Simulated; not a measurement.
# Li2YF8Hf, r2SCAN: a self-consistent calculation at fixed positions

Program: an electronic-structure code (development build), plane waves with its own PAW datasets. The cell is a known structure type with other elements put in, then strained and with its atoms displaced. It was generated, and needn't be a real material.

## Input

Lengths are in Å, energies in eV and positions fractional. Keys for the starting density, mixing and convergence are left out.

```yaml
crystal:
  lattice:
    - [-0.024551, 5.20729, 0.076608]
    - [5.390802, -0.024551, -0.124262]
    - [2.811187, 2.512419, -5.211736]
  atoms:
    - { symbol: Li, position: [0.504453, 0.442499, 0.022035] }
    - { symbol: "Y", position: [0.024423, 0.955144, 0.005913] }
    - { symbol: F, position: [0.559864, 0.743666, 0.141388] }
    - { symbol: F, position: [0.327577, 0.718245, 0.820487] }
    - { symbol: F, position: [0.292901, 0.10834, 0.167978] }
    - { symbol: F, position: [0.912027, 0.434593, 0.819332] }
    - { symbol: F, position: [0.995565, 0.59376, 0.344581] }
    - { symbol: F, position: [0.422098, 0.409765, 0.593182] }
    - { symbol: F, position: [0.662347, 0.041466, 0.324827] }
    - { symbol: F, position: [0.935926, 0.001557, 0.651422] }
    - { symbol: Hf, position: [0.274691, 0.748665, 0.474594] }
    - { symbol: Li, position: [0.733721, 0.215116, 0.539075] }
kpoints:
  mp_grid: { grid: [4, 4, 4], shift: [0.5, 0.5, 0.0] }
magnetization:
  spin_polarized: false
scf:
  occupations: { method: fermi_dirac }
  lower_state_search: "off"
hamiltonian:
  pseudopotentials: { kind: paw }
  xc: r2scan
basis:
  ecutwfc: 500
```

## Result

- Free energy: -26500.6419 eV per cell, -2208.3868 eV per atom (its zero depends on the PAW datasets)
- Energy extrapolated to zero smearing: -26500.5431 eV per cell
- Valence electrons: 99
- k-points at the start of the run: 32
- Spin: not polarised

Electrons near each atom are the smooth valence density's integral over a sphere (radii in Å: Li 1.40, Y 1.40, F 0.96, Hf 1.40). The spheres may overlap, only waves up to 11 Å⁻¹ are summed, and the values aren't ionic charges.

| Atom | Electrons |
|---|---|
| Li 1 | 3.61 |
| Y 2 | 8.82 |
| F 3 | 6.79 |
| F 4 | 6.76 |
| F 5 | 6.84 |
| F 6 | 6.76 |
| F 7 | 6.79 |
| F 8 | 6.83 |
| F 9 | 6.77 |
| F 10 | 6.76 |
| Hf 11 | 24.32 |
| Li 12 | 3.99 |

Long-wave Fourier components of the smooth valence density, as its integral over the cell times exp(-iG·r), in electrons:

| h k l | d, Å | Re | Im |
|---|---|---|---|
| 0 0 1 | 5.182 | -16.7 | -4.72 |
| 0 1 1 | 4.875 | 10.6 | -21.8 |
| 1 0 0 | 4.708 | -0.19 | -20.8 |
| 0 1 0 | 4.689 | 4.91 | 24.9 |
| 1 0 1 | 4.597 | 3.46 | 21.6 |
| 1 -1 0 | 3.758 | -17.1 | 5.64 |
| 1 1 1 | 3.728 | -16.2 | 2.20 |
| 1 -1 -1 | 3.124 | 24.5 | -9.04 |
| 1 1 2 | 3.043 | 25.9 | 1.06 |
| 1 1 0 | 3.010 | 23.3 | -0.07 |
| 0 1 2 | 2.973 | -10.6 | 3.62 |
| 1 -1 1 | 2.966 | 16.5 | -0.99 |
| 1 0 -1 | 2.918 | 2.82 | 3.67 |
| 0 1 -1 | 2.847 | -1.36 | -1.85 |

This state isn't known to be the ground state.
